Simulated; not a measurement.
# RbS, PBE: a self-consistent calculation at fixed positions

Program: an electronic-structure code (development build), plane waves with its own PAW datasets. The system is an isolated atom, molecule or cluster in a periodic box.

## Input

Lengths are in Å, energies in eV and positions fractional. Keys for the starting density, mixing and convergence are left out.

```yaml
crystal:
  lattice:
    - [11.135764, 0.0, 0.0]
    - [0.0, 13.247714, 0.0]
    - [0.0, 0.0, 9.448516]
  atoms:
    - { symbol: Rb, position: [0.994407, 0.092286, 0.518006] }
    - { symbol: S, position: [0.765342, 0.859639, 0.563996] }
kpoints:
  mp_grid: { grid: [1, 1, 1], shift: [0.0, 0.0, 0.0] }
magnetization:
  spin_polarized: false
scf:
  occupations: { method: fermi_dirac }
  lower_state_search: "off"
hamiltonian:
  pseudopotentials: { kind: paw }
  xc: pbe
basis:
  ecutwfc: 420
```

## Result

- Free energy: -4167.5143 eV per cell, -2083.7571 eV per atom (its zero depends on the PAW datasets)
- Energy extrapolated to zero smearing: -4167.3867 eV per cell
- Valence electrons: 15
- k-points at the start of the run: 1
- Spin: not polarised

Electrons near each atom are the smooth valence density's integral over a sphere (radii in Å: Rb 1.40, S 1.32). The spheres may overlap, only waves up to 11 Å⁻¹ are summed, and the values aren't ionic charges.

| Atom | Electrons |
|---|---|
| Rb 1 | 7.41 |
| S 2 | 4.91 |

Long-wave Fourier components of the smooth valence density, as its integral over the cell times exp(-iG·r), in electrons:

| h k l | d, Å | Re | Im |
|---|---|---|---|
| 0 1 0 | 13.248 | 10.7 | 0.58 |
| 1 0 0 | 11.136 | 8.44 | 6.52 |
| 0 0 1 | 9.448 | -13.2 | 3.24 |
| 1 1 0 | 8.524 | 2.32 | 0.40 |
| 1 -1 0 | 8.524 | 11.1 | 7.66 |
| 0 1 1 | 7.692 | -10.8 | 2.09 |
| 0 1 -1 | 7.692 | -8.27 | -2.19 |
| 1 0 1 | 7.205 | -9.96 | -4.37 |
| 1 0 -1 | 7.205 | -5.54 | -6.46 |
| 0 2 0 | 6.624 | 1.91 | -1.16 |
| 1 1 1 | 6.329 | -3.63 | -0.69 |
| 1 1 -1 | 6.329 | -1.46 | 0.83 |
| 1 -1 1 | 6.329 | -11.4 | -4.40 |
| 1 -1 -1 | 6.329 | -8.14 | -9.15 |

This state isn't known to be the ground state.
